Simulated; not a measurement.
# K2RuO4, r2SCAN: a self-consistent calculation at fixed positions

Program: an electronic-structure code (development build), plane waves with its own PAW datasets. The cell is a known structure type with other elements put in, at an estimated volume. It was generated, and needn't be a real material.

## Input

Lengths are in Å, energies in eV and positions fractional. Keys for the starting density, mixing and convergence are left out.

```yaml
crystal:
  lattice:
    - [0.0, 3.887628, 0.0]
    - [3.887628, 0.0, 0.0]
    - [1.943814, 1.943814, -6.339556]
  atoms:
    - { symbol: K, position: [0.35377, 0.35377, 0.29246] }
    - { symbol: K, position: [0.64623, 0.64623, 0.70754] }
    - { symbol: Ru, position: [0.0, 0.0, 0.0] }
    - { symbol: O, position: [0.5, 0.0, 0.0] }
    - { symbol: O, position: [0.0, 0.5, 0.0] }
    - { symbol: O, position: [0.15331, 0.15331, 0.69338] }
    - { symbol: O, position: [0.84669, 0.84669, 0.30662] }
kpoints:
  mp_grid: { grid: [5, 5, 3], shift: [0.5, 0.5, 0.5] }
magnetization:
  spin_polarized: false
scf:
  occupations: { method: fermi_dirac }
  lower_state_search: "off"
hamiltonian:
  pseudopotentials: { kind: paw }
  xc: r2scan
basis:
  ecutwfc: 500
```

## Result

- Free energy: -11248.7157 eV per cell, -1606.9594 eV per atom (its zero depends on the PAW datasets)
- Energy extrapolated to zero smearing: -11248.6217 eV per cell
- Valence electrons: 58
- k-points at the start of the run: 24
- Spin: not polarised

Electrons near each atom are the smooth valence density's integral over a sphere (radii in Å: K 1.40, Ru 1.40, O 0.95). The spheres may overlap, only waves up to 11 Å⁻¹ are summed, and the values aren't ionic charges.

| Atom | Electrons |
|---|---|
| K 1 | 7.94 |
| K 2 | 7.94 |
| Ru 3 | 15.86 |
| O 4 | 5.73 |
| O 5 | 5.73 |
| O 6 | 5.59 |
| O 7 | 5.59 |

Long-wave Fourier components of the smooth valence density, as its integral over the cell times exp(-iG·r), in electrons:

| h k l | d, Å | Re | Im |
|---|---|---|---|
| 0 0 1 | 6.340 | 17.2 | 0.00 |
| 0 1 0 | 3.717 | 9.41 | 0.00 |
| 0 1 1 | 3.717 | 9.41 | 0.00 |
| 1 0 0 | 3.717 | 9.41 | 0.00 |
| 1 0 1 | 3.717 | 9.41 | 0.00 |
| 0 0 2 | 3.170 | 2.74 | 0.00 |
| 0 1 2 | 2.861 | 9.45 | 0.00 |
| 0 1 -1 | 2.861 | 9.45 | 0.00 |
| 1 0 2 | 2.861 | 9.45 | 0.00 |
| 1 0 -1 | 2.861 | 9.45 | 0.00 |
| 1 1 1 | 2.749 | 17.9 | 0.00 |
| 1 -1 0 | 2.749 | 17.9 | 0.00 |
| 1 1 0 | 2.522 | -4.96 | 0.00 |
| 1 1 2 | 2.522 | -4.96 | 0.00 |

This state isn't known to be the ground state.
